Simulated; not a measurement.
# Ba6Cl4Ge4, PBE: a self-consistent calculation at fixed positions

Program: an electronic-structure code (development build), plane waves with its own PAW datasets. The cell is a slab in vacuum. It was generated, and needn't be a real material.

## Input

Lengths are in Å, energies in eV and positions fractional. Keys for the starting density, mixing and convergence are left out.

```yaml
crystal:
  lattice:
    - [4.245123, 0.0, 0.0]
    - [0.038817, 17.33045, 0.0]
    - [0.0, 0.0, 22.98312934]
  atoms:
    - { symbol: Ba, position: [0.740227, 0.099639, 0.51719463] }
    - { symbol: Ba, position: [0.251627, 0.252204, 0.41695479] }
    - { symbol: Cl, position: [0.748157, 0.377679, 0.4024864] }
    - { symbol: Cl, position: [0.253103, 0.969959, 0.52786108] }
    - { symbol: Cl, position: [0.753321, 0.264881, 0.50994781] }
    - { symbol: Cl, position: [0.260791, 0.083285, 0.41966805] }
    - { symbol: Ge, position: [0.75899, 0.372006, 0.48731719] }
    - { symbol: Ge, position: [0.252449, 0.977422, 0.44479377] }
    - { symbol: Ge, position: [0.755018, 0.664564, 0.43586063] }
    - { symbol: Ge, position: [0.250526, 0.683429, 0.49832876] }
    - { symbol: Ba, position: [0.756788, 0.546563, 0.58378105] }
    - { symbol: Ba, position: [0.258597, 0.288165, 0.5975136] }
    - { symbol: Ba, position: [0.755054, 0.854451, 0.53211265] }
    - { symbol: Ba, position: [0.247642, 0.493221, 0.40302021] }
kpoints:
  mp_grid: { grid: [4, 1, 1], shift: [0.5, 0.5, 0.0] }
magnetization:
  spin_polarized: false
scf:
  occupations: { method: fermi_dirac }
hamiltonian:
  pseudopotentials: { kind: paw }
  xc: pbe
basis:
  ecutwfc: 420
efield:
  axis: 3
  dipole_correction: true
```

## Result

- Free energy: -57193.7733 eV per cell, -4085.2695 eV per atom (its zero depends on the PAW datasets)
- Energy extrapolated to zero smearing: -57193.5823 eV per cell
- Valence electrons: 144
- k-points at the start of the run: 2
- Spin: not polarised

Electrons near each atom are the smooth valence density's integral over a sphere (radii in Å: Ba 1.40, Cl 1.28, Ge 1.40). The spheres may overlap, only waves up to 11 Å⁻¹ are summed, and the values aren't ionic charges.

| Atom | Electrons |
|---|---|
| Ba 1 | 7.46 |
| Ba 2 | 7.48 |
| Cl 3 | 6.60 |
| Cl 4 | 6.65 |
| Cl 5 | 6.68 |
| Cl 6 | 6.57 |
| Ge 7 | 14.00 |
| Ge 8 | 14.02 |
| Ge 9 | 12.71 |
| Ge 10 | 12.76 |
| Ba 11 | 7.31 |
| Ba 12 | 7.39 |
| Ba 13 | 7.40 |
| Ba 14 | 7.40 |

Long-wave Fourier components of the smooth valence density, as its integral over the cell times exp(-iG·r), in electrons:

| h k l | d, Å | Re | Im |
|---|---|---|---|
| 0 0 1 | 22.983 | -131 | -14.1 |
| 0 1 0 | 17.330 | -9.03 | -11.7 |
| 0 1 1 | 13.837 | 4.70 | 10.2 |
| 0 1 -1 | 13.837 | 7.19 | 7.08 |
| 0 0 2 | 11.492 | 98.4 | 24.2 |
| 0 1 2 | 9.577 | 3.26 | -3.65 |
| 0 1 -2 | 9.577 | -0.45 | 1.15 |
| 0 2 0 | 8.665 | -0.03 | 0.06 |
| 0 2 1 | 8.108 | -1.14 | -3.98 |
| 0 2 -1 | 8.108 | 2.62 | 4.29 |
| 0 0 3 | 7.661 | -58.0 | -28.0 |
| 0 1 3 | 7.007 | -10.1 | -3.87 |
| 0 1 -3 | 7.007 | -7.16 | -8.66 |
| 0 2 2 | 6.919 | 1.09 | 6.04 |

This state isn't known to be the ground state.
